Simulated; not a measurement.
# TlK2F6Bi, r2SCAN: a self-consistent calculation at fixed positions

Program: an electronic-structure code (development build), plane waves with its own PAW datasets. The cell is a known structure type with other elements put in, then strained and with its atoms displaced. It was generated, and needn't be a real material.

## Input

Lengths are in Å, energies in eV and positions fractional. Keys for the starting density, mixing and convergence are left out.

```yaml
crystal:
  lattice:
    - [0.004796, 4.81704, 4.805203]
    - [4.80464, 0.001876, 4.808123]
    - [4.803591, 4.818911, 0.002925]
  atoms:
    - { symbol: Tl, position: [0.513427, 0.519656, 0.467558] }
    - { symbol: K, position: [0.240597, 0.27358, 0.241929] }
    - { symbol: K, position: [0.727051, 0.782005, 0.745335] }
    - { symbol: F, position: [0.78171, 0.219025, 0.225441] }
    - { symbol: F, position: [0.199836, 0.80419, 0.2363] }
    - { symbol: F, position: [0.226395, 0.765385, 0.786193] }
    - { symbol: F, position: [0.767351, 0.240277, 0.793129] }
    - { symbol: F, position: [0.234566, 0.228117, 0.732855] }
    - { symbol: F, position: [0.747672, 0.798686, 0.223275] }
    - { symbol: Bi, position: [0.027886, 0.00711, 0.973187] }
kpoints:
  mp_grid: { grid: [3, 3, 3], shift: [0.0, 0.5, 0.0] }
magnetization:
  spin_polarized: false
scf:
  occupations: { method: fermi_dirac }
  lower_state_search: "off"
hamiltonian:
  pseudopotentials: { kind: paw }
  xc: r2scan
basis:
  ecutwfc: 500
```

## Result

- Free energy: -31819.9526 eV per cell, -3181.9953 eV per atom (its zero depends on the PAW datasets)
- Energy extrapolated to zero smearing: -31819.9526 eV per cell
- Valence electrons: 88
- k-points at the start of the run: 14
- Spin: not polarised

Electrons near each atom are the smooth valence density's integral over a sphere (radii in Å: Tl 1.40, K 1.40, F 0.96, Bi 1.40). The spheres may overlap, only waves up to 11 Å⁻¹ are summed, and the values aren't ionic charges.

| Atom | Electrons |
|---|---|
| Tl 1 | 11.17 |
| K 2 | 7.76 |
| K 3 | 7.76 |
| F 4 | 6.71 |
| F 5 | 6.74 |
| F 6 | 6.75 |
| F 7 | 6.73 |
| F 8 | 6.75 |
| F 9 | 6.70 |
| Bi 10 | 12.93 |

Long-wave Fourier components of the smooth valence density, as its integral over the cell times exp(-iG·r), in electrons:

| h k l | d, Å | Re | Im |
|---|---|---|---|
| 1 1 1 | 5.556 | 9.12 | -0.55 |
| 0 1 0 | 5.553 | 9.27 | 0.15 |
| 0 0 1 | 5.551 | 6.79 | -0.47 |
| 1 0 0 | 5.548 | 6.20 | -0.86 |
| 1 0 1 | 4.817 | 21.3 | 0.75 |
| 1 1 0 | 4.805 | 20.5 | -3.17 |
| 0 1 1 | 4.802 | 20.6 | 1.44 |
| 1 1 2 | 3.402 | 17.0 | 8.48 |
| 2 1 1 | 3.402 | 17.2 | -3.93 |
| 0 1 -1 | 3.402 | 16.6 | -2.64 |
| 1 -1 0 | 3.399 | 17.0 | 2.04 |
| 1 2 1 | 3.399 | 16.9 | -7.92 |
| 1 0 -1 | 3.394 | 15.7 | -1.31 |
| 2 1 2 | 2.904 | -0.94 | 0.08 |

This state isn't known to be the ground state.
